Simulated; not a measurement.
# CN, a composed functional: a self-consistent calculation at fixed positions

Program: an electronic-structure code (development build), plane waves with its own PAW datasets. The system is an isolated atom, molecule or cluster in a periodic box.

## Input

Lengths are in Å, energies in eV and positions fractional. Keys for the starting density, mixing and convergence are left out.

```yaml
crystal:
  lattice:
    - [8.943265, 0.0, 0.0]
    - [0.0, 8.943265, 0.0]
    - [0.0, 0.0, 8.943265]
  atoms:
    - { symbol: C, position: [0.5, 0.5, 0.410950701], spin: 0.5 }
    - { symbol: "N", position: [0.5, 0.5, 0.589049299], spin: 0.5 }
kpoints:
  mp_grid: { grid: [1, 1, 1], shift: [0.0, 0.0, 0.0] }
magnetization:
  spin_polarized: true
scf:
  occupations: { method: gaussian, width: 0.0452 }
hamiltonian:
  pseudopotentials: { kind: paw }
  xc: { exchange: r2scan, correlation: pbesol }
basis:
  ecutwfc: 500
```

## Result

- Free energy: -629.9326 eV per cell, -314.9663 eV per atom (its zero depends on the PAW datasets)
- Energy extrapolated to zero smearing: -629.9326 eV per cell
- Valence electrons: 9
- k-points at the start of the run: 1 (the crystal's symmetry wasn't imposed)
- Spin: collinear
- Total spin moment of the cell: about 1.0 μB

Electrons near each atom are the smooth valence density's integral over a sphere (radii in Å: C 1.06, N 1.02). The spheres may overlap, only waves up to 11 Å⁻¹ are summed, and the values aren't ionic charges. The spin moments are the program's own, from other spheres that don't overlap.

| Atom | Electrons | Spin moment, μB |
|---|---|---|
| C 1 | 3.19 | -0.08 |
| N 2 | 4.40 | 0.65 |

Long-wave Fourier components of the smooth valence density, as its integral over the cell times exp(-iG·r), in electrons:

| h k l | d, Å | Re | Im |
|---|---|---|---|
| 0 0 1 | 8.943 | -7.07 | 0.63 |
| 0 1 0 | 8.943 | -8.46 | 0.00 |
| 1 0 0 | 8.943 | -8.46 | 0.00 |
| 0 1 1 | 6.324 | 6.65 | -0.62 |
| 0 1 -1 | 6.324 | 6.65 | 0.62 |
| 1 0 1 | 6.324 | 6.65 | -0.62 |
| 1 0 -1 | 6.324 | 6.65 | 0.62 |
| 1 1 0 | 6.324 | 7.87 | 0.00 |
| 1 -1 0 | 6.324 | 8.04 | 0.00 |
| 1 1 1 | 5.163 | -6.19 | 0.62 |
| 1 1 -1 | 5.163 | -6.19 | -0.62 |
| 1 -1 1 | 5.163 | -6.33 | 0.61 |
| 1 -1 -1 | 5.163 | -6.33 | -0.61 |
| 0 0 2 | 4.472 | 2.86 | -1.11 |

This state isn't known to be the ground state.
